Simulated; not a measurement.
# NbRh3, PBE: a self-consistent calculation at fixed positions

Program: an electronic-structure code (development build), plane waves with its own PAW datasets. The cell is a known structure type with other elements put in, at an estimated volume. It was generated, and needn't be a real material.

## Input

Lengths are in Å, energies in eV and positions fractional. Keys for the starting density, mixing and convergence are left out.

```yaml
crystal:
  lattice:
    - [3.831868, 0.0, 0.0]
    - [0.0, 3.831868, 0.0]
    - [0.0, 0.0, 3.831868]
  atoms:
    - { symbol: Nb, position: [0.0, 0.0, 0.0] }
    - { symbol: Rh, position: [0.0, 0.5, 0.5] }
    - { symbol: Rh, position: [0.5, 0.0, 0.5] }
    - { symbol: Rh, position: [0.5, 0.5, 0.0] }
kpoints:
  mp_grid: { grid: [5, 5, 5], shift: [0.0, 0.0, 0.0] }
magnetization:
  spin_polarized: false
scf:
  occupations: { method: fermi_dirac, width: 0.0293 }
  lower_state_search: "off"
hamiltonian:
  pseudopotentials: { kind: paw }
  xc: pbe
basis:
  ecutwfc: 420
```

## Result

- Free energy: -23762.9518 eV per cell, -5940.7380 eV per atom (its zero depends on the PAW datasets)
- Energy extrapolated to zero smearing: -23762.9433 eV per cell
- Valence electrons: 64
- k-points at the start of the run: 10
- Spin: not polarised

Electrons near each atom are the smooth valence density's integral over a sphere (radii in Å: Nb 1.40, Rh 1.40). The spheres may overlap, only waves up to 11 Å⁻¹ are summed, and the values aren't ionic charges.

| Atom | Electrons |
|---|---|
| Nb 1 | 11.55 |
| Rh 2 | 16.58 |
| Rh 3 | 16.58 |
| Rh 4 | 16.58 |

Long-wave Fourier components of the smooth valence density, as its integral over the cell times exp(-iG·r), in electrons:

| h k l | d, Å | Re | Im |
|---|---|---|---|
| 0 0 1 | 3.832 | -4.20 | 0.00 |
| 0 1 0 | 3.832 | -4.20 | 0.00 |
| 1 0 0 | 3.832 | -4.20 | 0.00 |
| 0 1 1 | 2.709 | -3.78 | 0.00 |
| 0 1 -1 | 2.709 | -3.78 | 0.00 |
| 1 0 1 | 2.709 | -3.78 | 0.00 |
| 1 0 -1 | 2.709 | -3.78 | 0.00 |
| 1 1 0 | 2.709 | -3.78 | 0.00 |
| 1 -1 0 | 2.709 | -3.78 | 0.00 |
| 1 1 1 | 2.212 | 27.4 | 0.00 |
| 1 1 -1 | 2.212 | 27.4 | 0.00 |
| 1 -1 1 | 2.212 | 27.4 | 0.00 |
| 1 -1 -1 | 2.212 | 27.4 | 0.00 |
| 0 0 2 | 1.916 | 22.0 | 0.00 |

This state isn't known to be the ground state.
